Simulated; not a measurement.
# Sr2Cr2N4, LDA: a self-consistent calculation at fixed positions

Program: an electronic-structure code (development build), plane waves with its own PAW datasets. The cell is a known structure type with other elements put in, at an estimated volume. It was generated, and needn't be a real material.

## Input

Lengths are in Å, energies in eV and positions fractional. Keys for the starting density, mixing and convergence are left out.

```yaml
crystal:
  lattice:
    - [4.05490508, 4.05490508, 0.0]
    - [4.05490508, -4.05490508, 0.0]
    - [0.0, 0.0, 3.53038792]
  atoms:
    - { symbol: Sr, position: [0.0, 0.5, 0.5] }
    - { symbol: Sr, position: [0.5, 0.0, 0.5] }
    - { symbol: Cr, position: [0.0, 0.0, 0.0], spin: 3, spin_axis: [1.0, 0.0, 0.0] }
    - { symbol: Cr, position: [0.5, 0.5, 0.0], spin: 3, spin_axis: [-0.5, 0.86602, 0.0] }
    - { symbol: "N", position: [0.25, 0.25, 0.0] }
    - { symbol: "N", position: [0.75, 0.75, 0.0] }
    - { symbol: "N", position: [0.25, 0.75, 0.0] }
    - { symbol: "N", position: [0.75, 0.25, 0.0] }
kpoints:
  mp_grid: { grid: [3, 3, 5], shift: [0.5, 0.5, 0.0] }
magnetization:
  noncollinear: true
  spin_orbit: false
scf:
  occupations: { method: fermi_dirac }
hamiltonian:
  pseudopotentials: { kind: paw }
  xc: lda
basis:
  ecutwfc: 420
```

## Result

- Free energy: -15033.1578 eV per cell, -1879.1447 eV per atom (its zero depends on the PAW datasets)
- Energy extrapolated to zero smearing: -15033.0700 eV per cell
- Valence electrons: 68
- k-points at the start of the run: 9
- Spin: spinor wavefunctions
- Total spin moment of the cell: about (0.1, 0.2, 0.0) μB

Electrons near each atom are the smooth valence density's integral over a sphere (radii in Å: Sr 1.40, Cr 1.40, N 1.02). The spheres may overlap, only waves up to 11 Å⁻¹ are summed, and the values aren't ionic charges. The spin moments are the program's own, under a smooth weight round each atom that overlaps its neighbours', so an atom can show some of a neighbour's spin and they needn't add up to the total.

| Atom | Electrons | Spin moment (x, y, z), μB |
|---|---|---|
| Sr 1 | 8.17 | 0.00, 0.00, 0.00 |
| Sr 2 | 8.17 | 0.00, 0.00, 0.00 |
| Cr 3 | 13.66 | 0.12, 0.20, 0.00 |
| Cr 4 | 13.66 | 0.12, 0.20, 0.00 |
| N 5 | 4.68 | -0.03, -0.06, 0.00 |
| N 6 | 4.68 | -0.03, -0.06, 0.00 |
| N 7 | 4.68 | -0.03, -0.06, 0.00 |
| N 8 | 4.68 | -0.03, -0.06, 0.00 |

Long-wave Fourier components of the smooth valence density, as its integral over the cell times exp(-iG·r), in electrons:

| h k l | d, Å | Re | Im |
|---|---|---|---|
| 1 1 0 | 4.055 | 9.26 | 0.00 |
| 1 -1 0 | 4.055 | 9.26 | 0.00 |
| 0 0 1 | 3.530 | 24.5 | 0.00 |
| 0 2 0 | 2.867 | 13.8 | 0.00 |
| 2 0 0 | 2.867 | 13.8 | 0.00 |
| 1 1 1 | 2.663 | 25.0 | 0.00 |
| 1 1 -1 | 2.663 | 25.0 | 0.00 |
| 1 -1 1 | 2.663 | 25.0 | 0.00 |
| 1 -1 -1 | 2.663 | 25.0 | 0.00 |
| 0 2 1 | 2.226 | -0.85 | 0.00 |
| 0 2 -1 | 2.226 | -0.85 | 0.00 |
| 2 0 1 | 2.226 | -0.85 | 0.00 |
| 2 0 -1 | 2.226 | -0.85 | 0.00 |
| 2 2 0 | 2.027 | 26.2 | 0.00 |

This state isn't known to be the ground state.
